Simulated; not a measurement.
# ErMn, PBE: a self-consistent calculation at fixed positions

Program: an electronic-structure code (development build), plane waves with its own PAW datasets. The cell is a known structure type with other elements put in, at an estimated volume. It was generated, and needn't be a real material.

## Input

Lengths are in Å, energies in eV and positions fractional. Keys for the starting density, mixing and convergence are left out.

```yaml
crystal:
  lattice:
    - [0.0, 2.53235675, 2.53235675]
    - [2.53235675, 0.0, 2.53235675]
    - [2.53235675, 2.53235675, 0.0]
  atoms:
    - { symbol: Er, position: [0.0, 0.0, 0.0], spin: 3.0 }
    - { symbol: Mn, position: [0.5, 0.5, 0.5], spin: 4.5 }
kpoints:
  mp_grid: { grid: [6, 6, 6], shift: [0.0, 0.0, 0.0] }
magnetization:
  spin_polarized: true
scf:
  occupations: { method: tetrahedron }
hamiltonian:
  pseudopotentials: { kind: paw }
  xc: pbe
basis:
  ecutwfc: 420
```

## Result

- Free energy: -15983.5793 eV per cell, -7991.7896 eV per atom (its zero depends on the PAW datasets)
- Valence electrons: 37
- k-points at the start of the run: 112 (the crystal's symmetry wasn't imposed)
- Spin: collinear
- Total spin moment of the cell: about 5.0 μB

Electrons near each atom are the smooth valence density's integral over a sphere (radii in Å: Er 1.40, Mn 1.40). The spheres may overlap, only waves up to 11 Å⁻¹ are summed, and the values aren't ionic charges. The spin moments are the program's own, from other spheres that don't overlap.

| Atom | Electrons | Spin moment, μB |
|---|---|---|
| Er 1 | 20.55 | 2.62 |
| Mn 2 | 14.90 | 2.35 |

Long-wave Fourier components of the smooth valence density, as its integral over the cell times exp(-iG·r), in electrons:

| h k l | d, Å | Re | Im |
|---|---|---|---|
| 0 0 1 | 2.924 | 3.95 | 0.00 |
| 0 1 0 | 2.924 | 3.95 | 0.00 |
| 1 0 0 | 2.924 | 3.95 | 0.00 |
| 1 1 1 | 2.924 | 3.95 | 0.00 |
| 0 1 1 | 2.532 | 22.0 | 0.00 |
| 1 0 1 | 2.532 | 22.0 | 0.00 |
| 1 1 0 | 2.532 | 22.0 | 0.00 |
| 1 2 1 | 1.791 | 15.5 | 0.00 |
| 2 1 1 | 1.791 | 15.5 | 0.00 |
| 0 1 -1 | 1.791 | 15.5 | 0.00 |
| 1 0 -1 | 1.791 | 15.5 | 0.00 |
| 1 1 2 | 1.791 | 15.5 | 0.00 |
| 1 -1 0 | 1.791 | 15.5 | 0.00 |
| 0 1 2 | 1.527 | 1.42 | 0.00 |

This state isn't known to be the ground state. An open f shell has many self-consistent states, and a run often ends in a higher one.
